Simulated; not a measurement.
# SBeO4, PBEsol: a self-consistent calculation at fixed positions

Program: an electronic-structure code (development build), plane waves with its own PAW datasets. The cell is a known structure type with other elements put in, at an estimated volume, with no exact symmetry. It was generated, and needn't be a real material.

## Input

Lengths are in Å, energies in eV and positions fractional. Keys for the starting density, mixing and convergence are left out.

```yaml
crystal:
  lattice:
    - [0.11658267, 4.52146274, 0.02656853]
    - [4.39623283, 0.11658267, 0.00054095]
    - [2.25599217, 2.29860744, -3.41474615]
  atoms:
    - { symbol: S, position: [0.015788, 0.98258, 0.976059] }
    - { symbol: Be, position: [0.764683, 0.231807, 0.487789] }
    - { symbol: O, position: [0.330856, 0.945634, 0.796064] }
    - { symbol: O, position: [0.995677, 0.07987, 0.2543] }
    - { symbol: O, position: [0.910245, 0.257401, 0.735413] }
    - { symbol: O, position: [0.753606, 0.638457, 0.246586] }
kpoints:
  mp_grid: { grid: [5, 5, 5], shift: [0.0, 0.0, 0.5] }
magnetization:
  spin_polarized: false
scf:
  occupations: { method: methfessel_paxton, width: 0.0116 }
  lower_state_search: "off"
hamiltonian:
  pseudopotentials: { kind: paw }
  xc: pbesol
basis:
  ecutwfc: 420
```

## Result

- Free energy: -3218.3630 eV per cell, -536.3938 eV per atom (its zero depends on the PAW datasets)
- Energy extrapolated to zero smearing: -3218.3630 eV per cell
- Valence electrons: 32
- k-points at the start of the run: 63
- Spin: not polarised

Electrons near each atom are the smooth valence density's integral over a sphere (radii in Å: S 1.32, Be 1.31, O 0.95). The spheres may overlap, only waves up to 11 Å⁻¹ are summed, and the values aren't ionic charges.

| Atom | Electrons |
|---|---|
| S 1 | 11.31 |
| Be 2 | 4.61 |
| O 3 | 6.25 |
| O 4 | 6.02 |
| O 5 | 6.04 |
| O 6 | 6.07 |

Long-wave Fourier components of the smooth valence density, as the integral over the cell of the density times exp(-iG·r), in electrons:

| h k l | d, Å | Re | Im |
|---|---|---|---|
| 1 0 0 | 3.792 | 10.2 | 3.91 |
| 1 0 1 | 3.751 | 8.49 | -5.23 |
| 0 1 1 | 3.699 | 8.66 | 5.60 |
| 0 1 0 | 3.698 | 8.66 | -2.26 |
| 0 0 1 | 3.428 | 3.00 | 0.03 |
| 1 1 1 | 3.234 | 4.67 | 0.44 |
| 1 -1 0 | 3.070 | 3.14 | -0.35 |
| 1 1 0 | 2.362 | 3.21 | -11.0 |
| 1 1 2 | 2.343 | 1.17 | 10.4 |
| 1 -1 -1 | 2.296 | 1.91 | 8.84 |
| 1 -1 1 | 2.277 | -0.39 | -11.6 |
| 2 0 1 | 2.258 | -5.13 | 0.14 |
| 0 2 1 | 2.196 | -6.42 | -0.98 |
| 1 0 -1 | 2.049 | -4.27 | 0.83 |

This state isn't known to be the ground state.
